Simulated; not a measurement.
# Nb2Ir6, r2SCAN: a self-consistent calculation at fixed positions

Program: an electronic-structure code (development build), plane waves with its own PAW datasets. The cell matches entry 1538111 of the Crystallography Open Database, at 0.967 times its volume per atom.

## Input

Lengths are in Å, energies in eV and positions fractional. Keys for the starting density, mixing and convergence are left out.

```yaml
crystal:
  lattice:
    - [3.84629744, 0.0, 0.0]
    - [0.0, 3.84629744, 0.0]
    - [0.0, 0.0, 7.69259489]
  atoms:
    - { symbol: Nb, position: [0.0, 0.0, 0.0] }
    - { symbol: Nb, position: [0.0, 0.0, 0.5] }
    - { symbol: Ir, position: [0.0, 0.5, 0.25] }
    - { symbol: Ir, position: [0.0, 0.5, 0.75] }
    - { symbol: Ir, position: [0.5, 0.0, 0.25] }
    - { symbol: Ir, position: [0.5, 0.0, 0.75] }
    - { symbol: Ir, position: [0.5, 0.5, 0.0] }
    - { symbol: Ir, position: [0.5, 0.5, 0.5] }
kpoints:
  mp_grid: { grid: [5, 5, 3], shift: [0.0, 0.0, 0.0] }
magnetization:
  spin_polarized: true
scf:
  occupations: { method: tetrahedron }
hamiltonian:
  pseudopotentials: { kind: paw }
  xc: r2scan
basis:
  ecutwfc: 500
```

## Result

- Free energy: -80824.7596 eV per cell, -10103.0950 eV per atom (its zero depends on the PAW datasets)
- Valence electrons: 128
- k-points at the start of the run: 12
- Spin: collinear, with every site's spin moment under 0.01 μB

Electrons near each atom are the smooth valence density's integral over a sphere (radii in Å: Nb 1.40, Ir 1.40). The spheres may overlap, only waves up to 11 Å⁻¹ are summed, and the values aren't ionic charges.

| Atom | Electrons |
|---|---|
| Nb 1 | 11.66 |
| Nb 2 | 11.66 |
| Ir 3 | 16.36 |
| Ir 4 | 16.36 |
| Ir 5 | 16.36 |
| Ir 6 | 16.36 |
| Ir 7 | 16.36 |
| Ir 8 | 16.36 |

Long-wave Fourier components of the smooth valence density, as its integral over the cell times exp(-iG·r), in electrons:

| h k l | d, Å | Re | Im |
|---|---|---|---|
| 0 0 2 | 3.846 | -7.26 | 0.00 |
| 0 1 0 | 3.846 | -7.26 | 0.00 |
| 1 0 0 | 3.846 | -7.26 | 0.00 |
| 0 1 2 | 2.720 | -5.98 | 0.00 |
| 0 1 -2 | 2.720 | -5.98 | 0.00 |
| 1 0 2 | 2.720 | -5.98 | 0.00 |
| 1 0 -2 | 2.720 | -5.98 | 0.00 |
| 1 1 0 | 2.720 | -5.98 | 0.00 |
| 1 -1 0 | 2.720 | -5.98 | 0.00 |
| 1 1 2 | 2.221 | 49.4 | 0.00 |
| 1 1 -2 | 2.221 | 49.4 | 0.00 |
| 1 -1 2 | 2.221 | 49.4 | 0.00 |
| 1 -1 -2 | 2.221 | 49.4 | 0.00 |
| 0 0 4 | 1.923 | 38.3 | 0.00 |

This state isn't known to be the ground state.
